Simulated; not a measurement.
# EuSe, PBE +U: a self-consistent calculation at fixed positions

Program: an electronic-structure code (development build), plane waves with its own PAW datasets. The cell is a known structure type with other elements put in, at an estimated volume. It was generated, and needn't be a real material.

## Input

Lengths are in Å, energies in eV and positions fractional. Keys for the starting density, mixing and convergence are left out.

```yaml
crystal:
  lattice:
    - [0.0, 3.12587391, 3.12587391]
    - [3.12587391, 0.0, 3.12587391]
    - [3.12587391, 3.12587391, 0.0]
  atoms:
    - { symbol: Eu, position: [0.0, 0.0, 0.0], spin: 7.0 }
    - { symbol: Se, position: [0.5, 0.5, 0.5] }
kpoints:
  mp_grid: { grid: [5, 5, 5], shift: [0.0, 0.0, 0.0] }
magnetization:
  spin_polarized: true
scf:
  occupations: { method: fermi_dirac }
hamiltonian:
  pseudopotentials: { kind: paw }
  xc: pbe
  hubbard:
    projectors: all-electron-ortho-atomic
    sites: [{ species: Eu, l: f, u_eff: 2.13 }]
basis:
  ecutwfc: 420
```

## Result

- Free energy: -14239.5025 eV per cell, -7119.7513 eV per atom (its zero depends on the PAW datasets)
- Energy extrapolated to zero smearing: -14239.4925 eV per cell
- Valence electrons: 33
- k-points at the start of the run: 10
- Spin: collinear
- Total spin moment of the cell: about 7.0 μB

Electrons near each atom are the smooth valence density's integral over a sphere (radii in Å: Eu 1.40, Se 1.40). The spheres may overlap, only waves up to 11 Å⁻¹ are summed, and the values aren't ionic charges. The spin moments are the program's own, from other spheres that don't overlap.

| Atom | Electrons | Spin moment, μB |
|---|---|---|
| Eu 1 | 14.82 | 6.87 |
| Se 2 | 15.08 | -0.06 |

Eigenvalues of the Hubbard occupation matrices (spin up; spin down):

- Eu 1 4f: 0.98 0.98 0.98 0.99 0.99 0.99 0.99; 0.00 0.00 0.00 0.00 0.00 0.00 0.00

Long-wave Fourier components of the smooth valence density, as its integral over the cell times exp(-iG·r), in electrons:

| h k l | d, Å | Re | Im |
|---|---|---|---|
| 0 0 1 | 3.609 | -0.96 | 0.00 |
| 0 1 0 | 3.609 | -0.96 | 0.00 |
| 1 0 0 | 3.609 | -0.96 | 0.00 |
| 1 1 1 | 3.609 | -0.96 | 0.00 |
| 0 1 1 | 3.126 | 21.4 | 0.00 |
| 1 0 1 | 3.126 | 21.4 | 0.00 |
| 1 1 0 | 3.126 | 21.4 | 0.00 |
| 0 1 -1 | 2.210 | 15.6 | 0.00 |
| 1 0 -1 | 2.210 | 15.6 | 0.00 |
| 1 1 2 | 2.210 | 15.6 | 0.00 |
| 1 2 1 | 2.210 | 15.6 | 0.00 |
| 1 -1 0 | 2.210 | 15.6 | 0.00 |
| 2 1 1 | 2.210 | 15.6 | 0.00 |
| 0 1 2 | 1.885 | -1.74 | 0.00 |

This state isn't known to be the ground state.
